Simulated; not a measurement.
# ErNiSb, PBE: a self-consistent calculation at fixed positions

Program: an electronic-structure code (development build), plane waves with its own PAW datasets. The cell is disordered. It was generated, and needn't be a real material.

## Input

Lengths are in Å, energies in eV and positions fractional. Keys for the starting density, mixing and convergence are left out.

```yaml
crystal:
  lattice:
    - [3.261151, -0.311134, 0.856709]
    - [0.031038, 4.566276, -0.23818]
    - [-1.182324, -0.761592, 3.935426]
  atoms:
    - { symbol: Er, position: [0.72394, 0.630059, 0.167138] }
    - { symbol: Ni, position: [0.322714, 0.892987, 0.742799] }
    - { symbol: Sb, position: [0.87581, 0.226725, 0.565179] }
kpoints:
  mp_grid: { grid: [5, 4, 5], shift: [0.5, 0.0, 0.5] }
magnetization:
  spin_polarized: false
scf:
  occupations: { method: cold, width: 0.0133 }
  lower_state_search: "off"
hamiltonian:
  pseudopotentials: { kind: paw }
  xc: pbe
basis:
  ecutwfc: 420
```

## Result

- Free energy: -24410.1678 eV per cell, -8136.7226 eV per atom (its zero depends on the PAW datasets)
- Energy extrapolated to zero smearing: -24410.1680 eV per cell
- Valence electrons: 55
- k-points at the start of the run: 51
- Spin: not polarised

Electrons near each atom are the smooth valence density's integral over a sphere (radii in Å: Er 1.40, Ni 1.38, Sb 1.40). The spheres may overlap, only waves up to 11 Å⁻¹ are summed, and the values aren't ionic charges.

| Atom | Electrons |
|---|---|
| Er 1 | 20.21 |
| Ni 2 | 17.61 |
| Sb 3 | 13.35 |

Long-wave Fourier components of the smooth valence density, as its integral over the cell times exp(-iG·r), in electrons:

| h k l | d, Å | Re | Im |
|---|---|---|---|
| 0 1 0 | 4.422 | 1.85 | 11.4 |
| 0 0 1 | 4.061 | -2.27 | 4.84 |
| 0 1 -1 | 3.420 | -12.0 | -6.98 |
| 1 0 0 | 3.367 | -1.92 | 9.45 |
| 1 -1 0 | 2.826 | -5.36 | -6.68 |
| 0 1 1 | 2.691 | -2.47 | 30.2 |
| 1 0 -1 | 2.647 | -26.6 | 3.47 |
| 1 1 0 | 2.552 | 0.90 | -27.2 |
| 1 0 1 | 2.540 | 14.4 | 0.42 |
| 1 -1 1 | 2.457 | 6.50 | -30.5 |
| 1 1 -1 | 2.345 | -13.8 | -11.5 |
| 0 2 0 | 2.211 | -4.40 | -2.25 |
| 1 -1 -1 | 2.203 | 11.5 | 12.2 |
| 0 2 -1 | 2.168 | 25.0 | -5.14 |

This state isn't known to be the ground state.
